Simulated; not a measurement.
# PtMn3O, PBE: a self-consistent calculation at fixed positions

Program: an electronic-structure code (development build), plane waves with its own PAW datasets. The cell is a known structure type with other elements put in, at an estimated volume. It was generated, and needn't be a real material.

## Input

Lengths are in Å, energies in eV and positions fractional. Keys for the starting density, mixing and convergence are left out.

```yaml
crystal:
  lattice:
    - [3.968969, 0.0, 0.0]
    - [0.0, 3.968969, 0.0]
    - [0.0, 0.0, 3.968969]
  atoms:
    - { symbol: Pt, position: [0.0, 0.0, 0.0] }
    - { symbol: Mn, position: [0.0, 0.5, 0.5] }
    - { symbol: Mn, position: [0.5, 0.0, 0.5] }
    - { symbol: Mn, position: [0.5, 0.5, 0.0] }
    - { symbol: O, position: [0.5, 0.5, 0.5] }
kpoints:
  mp_grid: { grid: [5, 5, 5], shift: [0.5, 0.5, 0.5] }
magnetization:
  spin_polarized: false
scf:
  occupations: { method: fermi_dirac }
  lower_state_search: "off"
hamiltonian:
  pseudopotentials: { kind: paw }
  xc: pbe
basis:
  ecutwfc: 420
```

## Result

- Free energy: -24785.3003 eV per cell, -4957.0601 eV per atom (its zero depends on the PAW datasets)
- Energy extrapolated to zero smearing: -24785.1492 eV per cell
- Valence electrons: 69
- k-points at the start of the run: 10
- Spin: not polarised

Electrons near each atom are the smooth valence density's integral over a sphere (radii in Å: Pt 1.40, Mn 1.40, O 0.95). The spheres may overlap, only waves up to 11 Å⁻¹ are summed, and the values aren't ionic charges.

| Atom | Electrons |
|---|---|
| Pt 1 | 16.93 |
| Mn 2 | 14.73 |
| Mn 3 | 14.73 |
| Mn 4 | 14.73 |
| O 5 | 5.81 |

Long-wave Fourier components of the smooth valence density, as its integral over the cell times exp(-iG·r), in electrons:

| h k l | d, Å | Re | Im |
|---|---|---|---|
| 0 0 1 | 3.969 | -3.46 | 0.00 |
| 0 1 0 | 3.969 | -3.46 | 0.00 |
| 1 0 0 | 3.969 | -3.46 | 0.00 |
| 0 1 1 | 2.807 | 4.23 | 0.00 |
| 0 1 -1 | 2.807 | 4.23 | 0.00 |
| 1 0 1 | 2.807 | 4.23 | 0.00 |
| 1 0 -1 | 2.807 | 4.23 | 0.00 |
| 1 1 0 | 2.807 | 4.23 | 0.00 |
| 1 -1 0 | 2.807 | 4.23 | 0.00 |
| 1 1 1 | 2.292 | 29.8 | 0.00 |
| 1 1 -1 | 2.292 | 29.8 | 0.00 |
| 1 -1 1 | 2.292 | 29.8 | 0.00 |
| 1 -1 -1 | 2.292 | 29.8 | 0.00 |
| 0 0 2 | 1.984 | 31.5 | 0.00 |

This state isn't known to be the ground state.
